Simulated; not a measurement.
# HgN3O6Rb, r2SCAN: a self-consistent calculation at fixed positions

Program: an electronic-structure code (development build), plane waves with its own PAW datasets. The cell is a known structure type with other elements put in, at an estimated volume. It was generated, and needn't be a real material. It carries a charge of +1 e.

## Input

Lengths are in Å, energies in eV and positions fractional. Keys for the starting density, mixing and convergence are left out.

```yaml
crystal:
  lattice:
    - [3.786073, 2.185888, 3.055558]
    - [-3.786073, 2.185888, 3.055558]
    - [0.0, -4.371786, 3.055558]
  atoms:
    - { symbol: Hg, position: [0.0123, 0.0122, 0.0123] }
    - { symbol: "N", position: [0.0294, 0.0757, 0.4633] }
    - { symbol: "N", position: [0.4633, 0.0294, 0.0757] }
    - { symbol: "N", position: [0.0757, 0.4633, 0.0294] }
    - { symbol: O, position: [0.8367, 0.0636, 0.5892] }
    - { symbol: O, position: [0.5892, 0.8367, 0.0636] }
    - { symbol: O, position: [0.0636, 0.5892, 0.8367] }
    - { symbol: O, position: [0.2325, 0.0682, 0.577] }
    - { symbol: O, position: [0.577, 0.2325, 0.0682] }
    - { symbol: O, position: [0.0682, 0.577, 0.2325] }
    - { symbol: Rb, position: [0.5476, 0.5475, 0.5476] }
kpoints:
  mp_grid: { grid: [4, 4, 4], shift: [0.0, 0.0, 0.0] }
magnetization:
  spin_polarized: false
scf:
  occupations: { method: fermi_dirac, width: 0.0157 }
  lower_state_search: "off"
hamiltonian:
  pseudopotentials: { kind: paw }
  xc: r2scan
total_charge: 1
basis:
  ecutwfc: 500
```

## Result

- Free energy: -21666.7216 eV per cell, -1969.7020 eV per atom (its zero depends on the PAW datasets)
- Energy extrapolated to zero smearing: -21666.7202 eV per cell
- Valence electrons: 79
- k-points at the start of the run: 36
- Spin: not polarised

Electrons near each atom are the smooth valence density's integral over a sphere (radii in Å: Hg 1.40, N 1.02, O 0.95, Rb 1.40). The spheres may overlap, only waves up to 11 Å⁻¹ are summed, and the values aren't ionic charges.

| Atom | Electrons |
|---|---|
| Hg 1 | 18.35 |
| N 2 | 6.07 |
| N 3 | 6.07 |
| N 4 | 6.07 |
| O 5 | 5.95 |
| O 6 | 5.95 |
| O 7 | 5.95 |
| O 8 | 5.93 |
| O 9 | 5.93 |
| O 10 | 5.93 |
| Rb 11 | 7.43 |

Long-wave Fourier components of the smooth valence density, as the integral over the cell of the density times exp(-iG·r), in electrons:

| h k l | d, Å | Re | Im |
|---|---|---|---|
| 0 0 1 | 5.333 | 18.0 | -2.73 |
| 0 1 0 | 5.333 | 18.0 | -2.72 |
| 1 0 0 | 5.333 | 18.0 | -2.73 |
| 0 1 -1 | 3.786 | 8.26 | 2.35 |
| 1 0 -1 | 3.786 | 8.26 | -2.34 |
| 1 -1 0 | 3.786 | 8.26 | 2.33 |
| 0 1 1 | 3.757 | 8.58 | 1.63 |
| 1 0 1 | 3.757 | 8.58 | 1.62 |
| 1 1 0 | 3.757 | 8.58 | 1.63 |
| 1 -1 1 | 3.087 | -6.42 | 4.28 |
| 1 -1 -1 | 3.087 | -6.42 | -4.29 |
| 1 1 -1 | 3.087 | -6.42 | 4.29 |
| 1 1 1 | 3.056 | -2.40 | 12.3 |
| 0 0 2 | 2.667 | 24.2 | -15.8 |

This state isn't known to be the ground state.
